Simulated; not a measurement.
# Sb4Tl2Al2, a composed functional: a self-consistent calculation at fixed positions

Program: an electronic-structure code (development build), plane waves with its own PAW datasets. The cell is a known structure type with other elements put in, at an estimated volume. It was generated, and needn't be a real material.

## Input

Lengths are in Å, energies in eV and positions fractional. Keys for the starting density, mixing and convergence are left out.

```yaml
crystal:
  lattice:
    - [3.202961, 5.547686, 0.0]
    - [-3.202961, 5.547686, 0.0]
    - [-3.202961, 1.849225, 5.504386]
  atoms:
    - { symbol: Sb, position: [0.5, 0.5, 0.0] }
    - { symbol: Sb, position: [0.0, 0.5, 0.0] }
    - { symbol: Sb, position: [0.5, 0.0, 0.0] }
    - { symbol: Sb, position: [0.5, 0.0, 0.5] }
    - { symbol: Tl, position: [0.123, 0.754, 0.369] }
    - { symbol: Tl, position: [0.877, 0.246, 0.631] }
    - { symbol: Al, position: [0.381, 0.238, 0.143] }
    - { symbol: Al, position: [0.619, 0.762, 0.857] }
kpoints:
  mp_grid: { grid: [4, 4, 3], shift: [0.0, 0.0, 0.0] }
magnetization:
  spin_polarized: false
scf:
  occupations: { method: fermi_dirac, width: 0.02 }
  lower_state_search: "off"
hamiltonian:
  pseudopotentials: { kind: paw }
  xc: { exchange: { rpbe: 0.46, rpw86: 0.54 }, correlation: lyp }
basis:
  ecutwfc: 420
```

## Result

- Free energy: -50070.4279 eV per cell, -6258.8035 eV per atom (its zero depends on the PAW datasets)
- Energy extrapolated to zero smearing: -50070.4218 eV per cell
- Valence electrons: 92
- k-points at the start of the run: 17
- Spin: not polarised

Electrons near each atom are the smooth valence density's integral over a sphere (radii in Å: Sb 1.40, Tl 1.40, Al 1.40). The spheres may overlap, only waves up to 11 Å⁻¹ are summed, and the values aren't ionic charges.

| Atom | Electrons |
|---|---|
| Sb 1 | 13.90 |
| Sb 2 | 13.90 |
| Sb 3 | 13.91 |
| Sb 4 | 13.97 |
| Tl 5 | 11.18 |
| Tl 6 | 11.18 |
| Al 7 | 5.24 |
| Al 8 | 5.24 |

Long-wave Fourier components of the smooth valence density, as its integral over the cell times exp(-iG·r), in electrons:

| h k l | d, Å | Re | Im |
|---|---|---|---|
| 0 0 1 | 5.504 | 13.3 | 0.00 |
| 0 1 1 | 5.259 | -12.8 | 0.00 |
| 1 0 0 | 5.259 | -12.8 | 0.00 |
| 1 1 0 | 5.259 | -12.8 | 0.00 |
| 1 0 -1 | 4.605 | 0.74 | 0.00 |
| 1 1 1 | 4.605 | 0.74 | 0.00 |
| 0 1 0 | 4.605 | 0.74 | 0.00 |
| 1 0 1 | 3.312 | -16.9 | 0.00 |
| 1 1 -1 | 3.312 | -16.9 | 0.00 |
| 0 1 2 | 3.312 | -16.9 | 0.00 |
| 2 1 0 | 3.203 | 16.4 | 0.00 |
| 1 2 1 | 3.203 | 16.4 | 0.00 |
| 1 -1 -1 | 3.203 | 16.4 | 0.00 |
| 0 1 -1 | 2.838 | -25.9 | 0.00 |

This state isn't known to be the ground state.
